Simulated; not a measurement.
# TbBi2BrO4, PBE +U: a self-consistent calculation at fixed positions

Program: an electronic-structure code (development build), plane waves with its own PAW datasets. The cell is a known structure type with other elements put in, then strained and with its atoms displaced. It was generated, and needn't be a real material.

## Input

Lengths are in Å, energies in eV and positions fractional. Keys for the starting density, mixing and convergence are left out.

```yaml
crystal:
  lattice:
    - [3.876412, -0.038634, -0.012357]
    - [-0.038634, 3.778109, 0.16576]
    - [-0.028511, 0.382467, 9.397749]
  atoms:
    - { symbol: Tb, position: [0.987759, 0.978137, 0.006862] }
    - { symbol: Bi, position: [0.498852, 0.52049, 0.733175] }
    - { symbol: Bi, position: [0.470552, 0.526888, 0.276315] }
    - { symbol: Br, position: [0.016937, 0.000539, 0.499056] }
    - { symbol: O, position: [0.535267, 0.968154, 0.844138] }
    - { symbol: O, position: [0.989572, 0.508219, 0.851453] }
    - { symbol: O, position: [0.521522, 0.036958, 0.15406] }
    - { symbol: O, position: [0.954659, 0.510391, 0.169551] }
kpoints:
  mp_grid: { grid: [5, 5, 2], shift: [0.5, 0.5, 0.5] }
magnetization:
  spin_polarized: true
scf:
  occupations: { method: fermi_dirac, width: 0.0294 }
hamiltonian:
  pseudopotentials: { kind: paw }
  xc: pbe
  hubbard:
    projectors: all-electron-ortho-atomic
    sites:
      - { species: Tb, l: f, u_eff: 4.91 }
      - { species: O, l: p, u_eff: 0.0 }
    v: [{ species: [Tb, O], l: [f, p], v: 0.34, r_cut: 2.69 }]
basis:
  ecutwfc: 420
```

## Result

- Free energy: -39794.2113 eV per cell, -4974.2764 eV per atom (its zero depends on the PAW datasets)
- Energy extrapolated to zero smearing: -39794.2113 eV per cell
- Valence electrons: 80
- k-points at the start of the run: 25
- Spin: collinear
- Total spin moment of the cell: about 6.0 μB

Electrons near each atom are the smooth valence density's integral over a sphere (radii in Å: Tb 1.40, Bi 1.40, Br 1.40, O 0.95). The spheres may overlap, only waves up to 11 Å⁻¹ are summed, and the values aren't ionic charges. The spin moments are the program's own, from other spheres that don't overlap.

| Atom | Electrons | Spin moment, μB |
|---|---|---|
| Tb 1 | 16.78 | 5.87 |
| Bi 2 | 12.85 | 0.00 |
| Bi 3 | 12.82 | 0.00 |
| Br 4 | 6.08 | 0.00 |
| O 5 | 5.74 | 0.00 |
| O 6 | 5.71 | 0.00 |
| O 7 | 5.71 | 0.00 |
| O 8 | 5.74 | 0.00 |

Long-wave Fourier components of the smooth valence density, as its integral over the cell times exp(-iG·r), in electrons:

| h k l | d, Å | Re | Im |
|---|---|---|---|
| 0 0 1 | 9.372 | 20.5 | -1.07 |
| 0 0 2 | 4.686 | -9.86 | 0.60 |
| 1 0 0 | 3.876 | -1.61 | 2.32 |
| 0 1 0 | 3.768 | -1.79 | 5.07 |
| 0 1 1 | 3.603 | 10.5 | 1.34 |
| 1 0 -1 | 3.588 | 12.5 | 4.57 |
| 1 0 1 | 3.575 | 10.6 | 2.59 |
| 0 1 -1 | 3.398 | 12.8 | 1.86 |
| 0 0 3 | 3.124 | -2.94 | -0.51 |
| 0 1 2 | 3.065 | 28.4 | -3.23 |
| 1 0 -2 | 2.994 | 27.8 | 1.70 |
| 1 0 2 | 2.979 | 29.7 | -0.41 |
| 0 1 -2 | 2.822 | 29.6 | 1.44 |
| 1 -1 0 | 2.729 | 10.3 | 1.89 |

This state isn't known to be the ground state. An open f shell has many self-consistent states, and a run often ends in a higher one.
